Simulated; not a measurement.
# BiKF5Cs2, a composed functional: a self-consistent calculation at fixed positions

Program: an electronic-structure code (development build), plane waves with its own PAW datasets. The cell is a crystal's, with a point defect. It was generated, and needn't be a real material.

## Input

Lengths are in Å, energies in eV and positions fractional. Keys for the starting density, mixing and convergence are left out.

```yaml
crystal:
  lattice:
    - [0.006245, 4.838837, 4.61177]
    - [4.704497, -0.042039, 4.660054]
    - [4.661321, 4.843945, 0.001137]
  atoms:
    - { symbol: Bi, position: [0.906114, 0.018993, 0.033174] }
    - { symbol: K, position: [0.487979, 0.483784, 0.484767] }
    - { symbol: F, position: [0.748871, 0.224641, 0.269143] }
    - { symbol: F, position: [0.267424, 0.748647, 0.277664] }
    - { symbol: F, position: [0.213192, 0.727758, 0.831109] }
    - { symbol: F, position: [0.806522, 0.180308, 0.751966] }
    - { symbol: F, position: [0.201449, 0.210378, 0.794192] }
    - { symbol: Cs, position: [0.229523, 0.238811, 0.303866] }
    - { symbol: Cs, position: [0.77228, 0.766998, 0.73293] }
kpoints:
  mp_grid: { grid: [4, 3, 4], shift: [0.5, 0.5, 0.0] }
magnetization:
  spin_polarized: false
scf:
  occupations: { method: fermi_dirac }
  lower_state_search: "off"
hamiltonian:
  pseudopotentials: { kind: paw }
  xc: { exchange: rpw86, correlation: lyp }
basis:
  ecutwfc: 420
```

## Result

- Free energy: -29552.9992 eV per cell, -3283.6666 eV per atom (its zero depends on the PAW datasets)
- Energy extrapolated to zero smearing: -29552.9430 eV per cell
- Valence electrons: 77
- k-points at the start of the run: 24
- Spin: not polarised

Electrons near each atom are the smooth valence density's integral over a sphere (radii in Å: Bi 1.40, K 1.40, F 0.96, Cs 1.40). The spheres may overlap, only waves up to 11 Å⁻¹ are summed, and the values aren't ionic charges.

| Atom | Electrons |
|---|---|
| Bi 1 | 12.87 |
| K 2 | 8.06 |
| F 3 | 6.74 |
| F 4 | 6.68 |
| F 5 | 6.65 |
| F 6 | 6.77 |
| F 7 | 6.66 |
| Cs 8 | 6.66 |
| Cs 9 | 6.65 |

Long-wave Fourier components of the smooth valence density, as its integral over the cell times exp(-iG·r), in electrons:

| h k l | d, Å | Re | Im |
|---|---|---|---|
| 0 1 0 | 5.505 | 10.1 | -7.68 |
| 1 1 1 | 5.441 | 5.06 | -5.20 |
| 0 0 1 | 5.438 | 4.78 | 2.75 |
| 1 0 0 | 5.429 | 9.15 | -0.81 |
| 1 0 1 | 4.862 | 13.0 | 8.42 |
| 0 1 1 | 4.679 | 12.6 | 2.73 |
| 1 1 0 | 4.635 | 25.4 | 6.30 |
| 1 -1 0 | 3.385 | 3.97 | 11.2 |
| 0 1 -1 | 3.372 | 15.4 | 0.32 |
| 1 1 2 | 3.359 | 5.14 | 6.79 |
| 2 1 1 | 3.338 | 13.7 | 8.81 |
| 1 2 1 | 3.311 | 14.8 | -0.62 |
| 1 0 -1 | 3.276 | 14.2 | -2.67 |
| 1 -1 1 | 2.926 | -1.04 | 10.5 |

This state isn't known to be the ground state.
